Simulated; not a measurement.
# Co4Ho12, a composed functional: a self-consistent calculation at fixed positions

Program: an electronic-structure code (development build), plane waves with its own PAW datasets. The cell matches entry 1524134 of the Crystallography Open Database, at 0.960 times its volume per atom.

## Input

Lengths are in Å, energies in eV and positions fractional. Keys for the starting density, mixing and convergence are left out.

```yaml
crystal:
  lattice:
    - [6.82715972, 0.0, 0.0]
    - [0.0, 9.16832302, 0.0]
    - [0.0, 0.0, 6.12964499]
  atoms:
    - { symbol: Co, position: [0.391, 0.25, 0.936] }
    - { symbol: Co, position: [0.109, 0.75, 0.436] }
    - { symbol: Co, position: [0.891, 0.25, 0.564] }
    - { symbol: Co, position: [0.609, 0.75, 0.064] }
    - { symbol: Ho, position: [0.18, 0.064, 0.68] }
    - { symbol: Ho, position: [0.32, 0.936, 0.18] }
    - { symbol: Ho, position: [0.68, 0.436, 0.82] }
    - { symbol: Ho, position: [0.82, 0.564, 0.32] }
    - { symbol: Ho, position: [0.82, 0.936, 0.32] }
    - { symbol: Ho, position: [0.68, 0.064, 0.82] }
    - { symbol: Ho, position: [0.32, 0.564, 0.18] }
    - { symbol: Ho, position: [0.18, 0.436, 0.68] }
    - { symbol: Ho, position: [0.033, 0.25, 0.135] }
    - { symbol: Ho, position: [0.467, 0.75, 0.635] }
    - { symbol: Ho, position: [0.533, 0.25, 0.365] }
    - { symbol: Ho, position: [0.967, 0.75, 0.865] }
kpoints:
  mp_grid: { grid: [3, 2, 3], shift: [0.5, 0.0, 0.0] }
magnetization:
  spin_polarized: false
scf:
  occupations: { method: fermi_dirac }
  lower_state_search: "off"
hamiltonian:
  pseudopotentials: { kind: paw }
  xc: { exchange: { slater: 0.36, b88: 0.64 }, correlation: vwn5 }
basis:
  ecutwfc: 420
```

## Result

- Free energy: -156216.8452 eV per cell, -9763.5528 eV per atom (its zero depends on the PAW datasets)
- Energy extrapolated to zero smearing: -156212.9133 eV per cell
- Valence electrons: 320
- k-points at the start of the run: 8
- Spin: not polarised

Electrons near each atom are the smooth valence density's integral over a sphere (radii in Å: Co 1.39, Ho 1.40). The spheres may overlap, only waves up to 11 Å⁻¹ are summed, and the values aren't ionic charges.

| Atom | Electrons |
|---|---|
| Co 1 | 16.74 |
| Co 2 | 16.74 |
| Co 3 | 16.74 |
| Co 4 | 16.74 |
| Ho 5 | 19.11 |
| Ho 6 | 19.11 |
| Ho 7 | 19.11 |
| Ho 8 | 19.11 |
| Ho 9 | 19.11 |
| Ho 10 | 19.11 |
| Ho 11 | 19.11 |
| Ho 12 | 19.11 |
| Ho 13 | 19.07 |
| Ho 14 | 19.07 |
| Ho 15 | 19.07 |
| Ho 16 | 19.07 |

Long-wave Fourier components of the smooth valence density, as its integral over the cell times exp(-iG·r), in electrons:

| h k l | d, Å | Re | Im |
|---|---|---|---|
| 0 1 1 | 5.096 | 21.1 | 0.00 |
| 0 1 -1 | 5.096 | -21.1 | 0.00 |
| 0 2 0 | 4.584 | -33.5 | 0.00 |
| 1 0 1 | 4.561 | -23.2 | 0.00 |
| 1 0 -1 | 4.561 | -23.2 | 0.00 |
| 1 1 1 | 4.084 | -23.0 | 0.00 |
| 1 1 -1 | 4.084 | -23.0 | 0.00 |
| 1 -1 1 | 4.084 | 23.0 | 0.00 |
| 1 -1 -1 | 4.084 | 23.0 | 0.00 |
| 2 0 0 | 3.414 | -10.4 | 0.00 |
| 1 2 1 | 3.233 | -13.7 | 0.00 |
| 1 2 -1 | 3.233 | -13.7 | 0.00 |
| 1 -2 1 | 3.233 | -13.7 | 0.00 |
| 1 -2 -1 | 3.233 | -13.7 | 0.00 |

This state isn't known to be the ground state.
